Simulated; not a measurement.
# CdN2Br2, LDA with spin-orbit coupling: a self-consistent calculation at fixed positions

Program: an electronic-structure code (development build), plane waves with its own PAW datasets. The cell is a known structure type with other elements put in, then strained and with its atoms displaced. It was generated, and needn't be a real material.

## Input

Lengths are in Å, energies in eV and positions fractional. Keys for the starting density, mixing and convergence are left out.

```yaml
crystal:
  lattice:
    - [4.248674, 4.29862, -0.010291]
    - [4.262342, -4.312104, 0.029352]
    - [-0.009228, 0.018936, -4.144558]
  atoms:
    - { symbol: Cd, position: [0.991973, 0.972696, 0.007041] }
    - { symbol: "N", position: [0.254721, 0.734932, 0.022058] }
    - { symbol: "N", position: [0.723221, 0.249236, 0.977954] }
    - { symbol: Br, position: [0.217663, 0.213069, 0.527829] }
    - { symbol: Br, position: [0.777869, 0.795103, 0.495193] }
kpoints:
  mp_grid: { grid: [3, 3, 4], shift: [0.5, 0.5, 0.0] }
magnetization:
  noncollinear: true
  spin_orbit: true
scf:
  occupations: { method: gaussian, width: 0.0202 }
hamiltonian:
  pseudopotentials: { kind: paw_fr }
  xc: lda
basis:
  ecutwfc: 420
```

## Result

- Free energy: -14243.7193 eV per cell, -2848.7439 eV per atom (its zero depends on the PAW datasets)
- Energy extrapolated to zero smearing: -14243.7171 eV per cell
- Valence electrons: 44
- k-points at the start of the run: 19
- Spin: spinor wavefunctions, with every site's spin moment under 0.01 μB

Electrons near each atom are the smooth valence density's integral over a sphere (radii in Å: Cd 1.40, N 1.02, Br 1.40). The spheres may overlap, only waves up to 11 Å⁻¹ are summed, and the values aren't ionic charges.

| Atom | Electrons |
|---|---|
| Cd 1 | 18.76 |
| N 2 | 4.14 |
| N 3 | 4.07 |
| Br 4 | 5.82 |
| Br 5 | 5.91 |

Long-wave Fourier components of the smooth valence density, as its integral over the cell times exp(-iG·r), in electrons:

| h k l | d, Å | Re | Im |
|---|---|---|---|
| 0 1 0 | 6.062 | 19.9 | 2.93 |
| 1 0 0 | 6.043 | 18.9 | 0.83 |
| 1 -1 0 | 4.305 | 16.9 | -1.73 |
| 1 1 0 | 4.255 | 15.6 | 4.57 |
| 0 0 1 | 4.144 | 14.9 | -0.07 |
| 0 1 -1 | 3.437 | 10.4 | 2.93 |
| 1 0 1 | 3.423 | 12.2 | -0.03 |
| 1 0 -1 | 3.413 | 12.6 | 1.16 |
| 0 1 1 | 3.406 | 13.9 | 1.97 |
| 0 2 0 | 3.031 | 1.57 | 4.17 |
| 2 0 0 | 3.022 | 2.09 | 0.39 |
| 1 -1 1 | 2.999 | 1.71 | -2.13 |
| 1 1 -1 | 2.976 | 23.8 | 4.54 |
| 1 -1 -1 | 2.972 | 1.58 | -1.75 |

A later search on this cell and these settings reached a lower state, so the state above isn't the ground state.
